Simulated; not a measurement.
# CFeO3, a composed functional: a self-consistent calculation at fixed positions

Program: an electronic-structure code (development build), plane waves with its own PAW datasets. The cell is a known structure type with other elements put in, at an estimated volume. It was generated, and needn't be a real material.

## Input

Lengths are in Å, energies in eV and positions fractional. Keys for the starting density, mixing and convergence are left out.

```yaml
crystal:
  lattice:
    - [2.33681489, 2.36502216, 0.0]
    - [2.33681489, -2.36502216, 0.0]
    - [0.0, 0.0, -3.32936691]
  atoms:
    - { symbol: C, position: [0.5, 0.5, 0.0] }
    - { symbol: Fe, position: [0.0, 0.0, 0.5], spin: 4.0 }
    - { symbol: O, position: [0.0, 0.0, 0.0] }
    - { symbol: O, position: [0.5, 0.0, 0.5] }
    - { symbol: O, position: [0.0, 0.5, 0.5] }
kpoints:
  mp_grid: { grid: [5, 5, 5], shift: [0, 0, 0] }
magnetization:
  spin_polarized: true
scf:
  occupations: { method: fermi_dirac }
hamiltonian:
  pseudopotentials: { kind: paw }
  xc:
    exchange: pbe
    correlation: pbe
    exx: { coeff: 0.343, omega: 0.121 }
basis:
  ecutwfc: 420
```

## Result

- Free energy: -6414.8925 eV per cell, -1282.9785 eV per atom (its zero depends on the PAW datasets)
- Energy extrapolated to zero smearing: -6414.8889 eV per cell
- Valence electrons: 38
- k-points at the start of the run: 27
- Spin: collinear
- Total spin moment of the cell: about 2.0 μB

Electrons near each atom are the smooth valence density's integral over a sphere (radii in Å: C 1.06, Fe 1.40, O 0.95). The spheres may overlap, only waves up to 11 Å⁻¹ are summed, and the values aren't ionic charges. The spin moments are the program's own, from other spheres that don't overlap.

| Atom | Electrons | Spin moment, μB |
|---|---|---|
| C 1 | 2.75 | -0.28 |
| Fe 2 | 20.78 | 1.59 |
| O 3 | 5.95 | 0.24 |
| O 4 | 5.98 | 0.12 |
| O 5 | 5.98 | 0.12 |

Long-wave Fourier components of the smooth valence density, as the integral over the cell of the density times exp(-iG·r), in electrons:

| h k l | d, Å | Re | Im |
|---|---|---|---|
| 0 0 1 | 3.329 | -14.3 | 0.00 |
| 0 1 0 | 3.325 | 14.3 | 0.00 |
| 1 0 0 | 3.325 | 14.3 | 0.00 |
| 1 -1 0 | 2.365 | 7.22 | 0.00 |
| 0 1 1 | 2.353 | -7.14 | 0.00 |
| 0 1 -1 | 2.353 | -7.14 | 0.00 |
| 1 0 1 | 2.353 | -7.14 | 0.00 |
| 1 0 -1 | 2.353 | -7.14 | 0.00 |
| 1 1 0 | 2.337 | 6.94 | 0.00 |
| 1 -1 1 | 1.928 | 1.58 | 0.00 |
| 1 -1 -1 | 1.928 | 1.58 | 0.00 |
| 1 1 1 | 1.913 | 1.51 | 0.00 |
| 1 1 -1 | 1.913 | 1.51 | 0.00 |
| 0 0 2 | 1.665 | 14.1 | 0.00 |

This state isn't known to be the ground state. A hybrid can settle in a wrong state on a partly filled d or f shell, so these values are doubtful.
